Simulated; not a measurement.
# O4K4Ag4, a composed functional: a self-consistent calculation at fixed positions

Program: an electronic-structure code (development build), plane waves with its own PAW datasets. The cell is strained, with displaced atoms. It was generated, and needn't be a real material.

## Input

Lengths are in Å, energies in eV and positions fractional. Keys for the starting density, mixing and convergence are left out.

```yaml
crystal:
  lattice:
    - [0.009481, -0.113306, 5.408407]
    - [5.094334, -5.12489, 2.815634]
    - [5.077809, 5.117846, -2.798425]
  atoms:
    - { symbol: O, position: [0.263008, 0.19048, 0.20005] }
    - { symbol: O, position: [0.571682, 0.183978, 0.812863] }
    - { symbol: O, position: [0.273187, 0.792824, 0.821139] }
    - { symbol: O, position: [0.943661, 0.823932, 0.20523] }
    - { symbol: K, position: [0.739872, 0.182132, 0.190332] }
    - { symbol: K, position: [0.083928, 0.1854, 0.822218] }
    - { symbol: K, position: [0.749854, 0.804537, 0.814148] }
    - { symbol: K, position: [0.449839, 0.820203, 0.199502] }
    - { symbol: Ag, position: [0.401086, 0.188353, 0.500133] }
    - { symbol: Ag, position: [0.432435, 0.492865, 0.809269] }
    - { symbol: Ag, position: [0.110396, 0.801673, 0.491413] }
    - { symbol: Ag, position: [0.114186, 0.491316, 0.214237] }
kpoints:
  mp_grid: { grid: [4, 3, 3], shift: [0.0, 0.5, 0.0] }
magnetization:
  spin_polarized: false
scf:
  occupations: { method: methfessel_paxton, width: 0.2084 }
  lower_state_search: "off"
hamiltonian:
  pseudopotentials: { kind: paw }
  xc: { exchange: r2scan, correlation: pbesol }
basis:
  ecutwfc: 500
```

## Result

- Free energy: -38911.4029 eV per cell, -3242.6169 eV per atom (its zero depends on the PAW datasets)
- Energy extrapolated to zero smearing: -38911.4029 eV per cell
- Valence electrons: 136
- k-points at the start of the run: 19
- Spin: not polarised

Electrons near each atom are the smooth valence density's integral over a sphere (radii in Å: O 0.95, K 1.40, Ag 1.40). The spheres may overlap, only waves up to 11 Å⁻¹ are summed, and the values aren't ionic charges.

| Atom | Electrons |
|---|---|
| O 1 | 5.58 |
| O 2 | 5.55 |
| O 3 | 5.54 |
| O 4 | 5.57 |
| K 5 | 7.90 |
| K 6 | 7.87 |
| K 7 | 7.87 |
| K 8 | 7.88 |
| Ag 9 | 18.00 |
| Ag 10 | 18.00 |
| Ag 11 | 18.03 |
| Ag 12 | 17.95 |

Long-wave Fourier components of the smooth valence density, as the integral over the cell of the density times exp(-iG·r), in electrons:

| h k l | d, Å | Re | Im |
|---|---|---|---|
| 0 1 0 | 7.180 | -1.55 | -1.14 |
| 0 0 1 | 7.171 | -4.46 | -2.66 |
| 0 1 1 | 5.086 | -13.6 | -2.65 |
| 0 1 -1 | 5.061 | -13.9 | 0.18 |
| 1 1 -1 | 4.852 | -2.33 | -35.6 |
| 1 1 0 | 4.780 | 0.27 | 33.2 |
| 1 0 -1 | 4.766 | 1.73 | 39.2 |
| 1 0 0 | 4.688 | -5.29 | -35.0 |
| 0 2 0 | 3.590 | -23.8 | 0.51 |
| 0 0 2 | 3.585 | -26.7 | 8.18 |
| 1 2 -1 | 3.541 | -0.58 | -6.51 |
| 1 1 -2 | 3.534 | 2.16 | -11.4 |
| 1 2 0 | 3.517 | -0.64 | 12.1 |
| 1 0 -2 | 3.504 | -1.35 | 5.23 |

This state isn't known to be the ground state.
